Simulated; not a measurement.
# Cu10Ho2, PBE: a self-consistent calculation at fixed positions

Program: an electronic-structure code (development build), plane waves with its own PAW datasets. The cell matches entry 1524137 of the Crystallography Open Database, at 0.973 times its volume per atom.

## Input

Lengths are in Å, energies in eV and positions fractional. Keys for the starting density, mixing and convergence are left out.

```yaml
crystal:
  lattice:
    - [0.0, 3.47640951, 3.47640951]
    - [3.47640951, 0.0, 3.47640951]
    - [6.95281903, 6.95281903, 0.0]
  atoms:
    - { symbol: Cu, position: [0.25, 0.25, 0.125], spin: 1.0 }
    - { symbol: Cu, position: [0.25, 0.25, 0.625], spin: -1.0 }
    - { symbol: Ho, position: [0.0, 0.0, 0.0], spin: 4.0 }
    - { symbol: Ho, position: [0.0, 0.0, 0.5], spin: -4.0 }
    - { symbol: Cu, position: [0.625, 0.625, 0.3125], spin: 1.0 }
    - { symbol: Cu, position: [0.625, 0.625, 0.8125], spin: -1.0 }
    - { symbol: Cu, position: [0.125, 0.625, 0.3125], spin: 1.0 }
    - { symbol: Cu, position: [0.125, 0.625, 0.8125], spin: -1.0 }
    - { symbol: Cu, position: [0.625, 0.625, 0.0625], spin: 1.0 }
    - { symbol: Cu, position: [0.625, 0.625, 0.5625], spin: -1.0 }
    - { symbol: Cu, position: [0.625, 0.125, 0.3125], spin: 1.0 }
    - { symbol: Cu, position: [0.625, 0.125, 0.8125], spin: -1.0 }
kpoints:
  mp_grid: { grid: [5, 5, 3], shift: [0.0, 0.0, 0.5] }
magnetization:
  spin_polarized: true
scf:
  occupations: { method: fermi_dirac, width: 0.0193 }
hamiltonian:
  pseudopotentials: { kind: paw }
  xc: pbe
basis:
  ecutwfc: 420
```

## Result

- Free energy: -88891.8107 eV per cell, -7407.6509 eV per atom (its zero depends on the PAW datasets)
- Energy extrapolated to zero smearing: -88891.8018 eV per cell
- Valence electrons: 232
- k-points at the start of the run: 24
- Spin: collinear

Electrons near each atom are the smooth valence density's integral over a sphere (radii in Å: Cu 1.40, Ho 1.40). The spheres may overlap, only waves up to 11 Å⁻¹ are summed, and the values aren't ionic charges. The spin moments are the program's own, from other spheres that don't overlap.

| Atom | Electrons | Spin moment, μB |
|---|---|---|
| Cu 1 | 18.25 | 0.00 |
| Cu 2 | 18.25 | 0.00 |
| Ho 3 | 18.82 | 3.69 |
| Ho 4 | 18.82 | -3.69 |
| Cu 5 | 18.88 | 0.00 |
| Cu 6 | 18.87 | 0.00 |
| Cu 7 | 18.87 | 0.00 |
| Cu 8 | 18.87 | 0.00 |
| Cu 9 | 18.88 | 0.00 |
| Cu 10 | 18.88 | 0.00 |
| Cu 11 | 18.87 | 0.00 |
| Cu 12 | 18.87 | 0.00 |

Long-wave Fourier components of the smooth valence density, as its integral over the cell times exp(-iG·r), in electrons:

| h k l | d, Å | Re | Im |
|---|---|---|---|
| 0 0 2 | 4.014 | -13.9 | 13.4 |
| 0 1 0 | 4.014 | -14.0 | 13.4 |
| 1 0 0 | 4.014 | -14.0 | 13.4 |
| 1 1 2 | 4.014 | -14.0 | -13.4 |
| 1 1 0 | 3.476 | -1.40 | -0.01 |
| 0 1 2 | 3.476 | -1.39 | 0.00 |
| 1 0 2 | 3.476 | -1.39 | 0.00 |
| 0 1 -2 | 2.458 | 49.3 | 0.00 |
| 1 0 -2 | 2.458 | 49.3 | 0.00 |
| 1 1 4 | 2.458 | 49.3 | 0.00 |
| 1 2 2 | 2.458 | 49.3 | 0.00 |
| 1 -1 0 | 2.458 | 49.3 | 0.00 |
| 2 1 2 | 2.458 | 49.3 | 0.00 |
| 1 1 -2 | 2.096 | 52.9 | -56.8 |

This state isn't known to be the ground state. An open f shell has many self-consistent states, and a run often ends in a higher one.
